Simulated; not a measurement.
# Br8Pb4Cl, a composed functional: a self-consistent calculation at fixed positions

Program: an electronic-structure code (development build), plane waves with its own PAW datasets. The cell is a crystal's, with a point defect. It was generated, and needn't be a real material.

## Input

Lengths are in Å, energies in eV and positions fractional. Keys for the starting density, mixing and convergence are left out.

```yaml
crystal:
  lattice:
    - [8.304455, 0.012747, -0.037859]
    - [0.015089, 9.759748, 0.067256]
    - [-0.022229, 0.03336, 4.795962]
  atoms:
    - { symbol: Br, position: [0.843639, 0.090514, 0.229663] }
    - { symbol: Br, position: [0.136766, 0.937056, 0.783122] }
    - { symbol: Br, position: [0.336684, 0.445528, 0.273063] }
    - { symbol: Br, position: [0.644895, 0.557985, 0.768528] }
    - { symbol: Br, position: [0.472713, 0.82613, 0.255791] }
    - { symbol: Br, position: [0.510006, 0.15627, 0.818103] }
    - { symbol: Br, position: [0.970238, 0.670529, 0.260785] }
    - { symbol: Br, position: [0.01583, 0.326822, 0.762005] }
    - { symbol: Pb, position: [0.238044, 0.071522, 0.222288] }
    - { symbol: Pb, position: [0.718707, 0.904102, 0.764022] }
    - { symbol: Pb, position: [0.739657, 0.424867, 0.217784] }
    - { symbol: Pb, position: [0.205235, 0.606606, 0.740087] }
    - { symbol: Cl, position: [0.088509, 0.338288, 0.188479] }
kpoints:
  mp_grid: { grid: [2, 2, 4], shift: [0.5, 0.0, 0.5] }
magnetization:
  spin_polarized: false
scf:
  occupations: { method: fermi_dirac }
  lower_state_search: "off"
hamiltonian:
  pseudopotentials: { kind: paw }
  xc: { exchange: { slater: 0.41, pbe: 0.59 }, correlation: pbe }
basis:
  ecutwfc: 420
```

## Result

- Free energy: -69873.3995 eV per cell, -5374.8769 eV per atom (its zero depends on the PAW datasets)
- Energy extrapolated to zero smearing: -69873.3641 eV per cell
- Valence electrons: 119
- k-points at the start of the run: 8
- Spin: not polarised

Electrons near each atom are the smooth valence density's integral over a sphere (radii in Å: Br 1.40, Pb 1.40, Cl 1.28). The spheres may overlap, only waves up to 11 Å⁻¹ are summed, and the values aren't ionic charges.

| Atom | Electrons |
|---|---|
| Br 1 | 6.01 |
| Br 2 | 6.09 |
| Br 3 | 6.13 |
| Br 4 | 6.09 |
| Br 5 | 5.99 |
| Br 6 | 5.99 |
| Br 7 | 6.01 |
| Br 8 | 6.24 |
| Pb 9 | 11.85 |
| Pb 10 | 11.71 |
| Pb 11 | 11.84 |
| Pb 12 | 11.75 |
| Cl 13 | 6.47 |

Long-wave Fourier components of the smooth valence density, as its integral over the cell times exp(-iG·r), in electrons:

| h k l | d, Å | Re | Im |
|---|---|---|---|
| 0 1 0 | 9.759 | -3.01 | -2.29 |
| 1 0 0 | 8.304 | 6.91 | -3.14 |
| 1 1 0 | 6.334 | -5.72 | -5.58 |
| 1 -1 0 | 6.314 | -3.32 | 3.38 |
| 0 2 0 | 4.880 | 19.5 | 2.74 |
| 0 0 1 | 4.795 | 9.53 | -5.31 |
| 0 1 1 | 4.328 | -13.4 | -1.63 |
| 0 1 -1 | 4.280 | 18.3 | -8.08 |
| 1 2 0 | 4.213 | -21.8 | -0.06 |
| 1 -2 0 | 4.201 | 15.3 | 2.17 |
| 1 0 -1 | 4.170 | 3.05 | 4.35 |
| 2 0 0 | 4.152 | -22.3 | -14.7 |
| 1 0 1 | 4.136 | -2.10 | -1.29 |
| 1 -1 -1 | 3.849 | 14.3 | 0.53 |

This state isn't known to be the ground state.
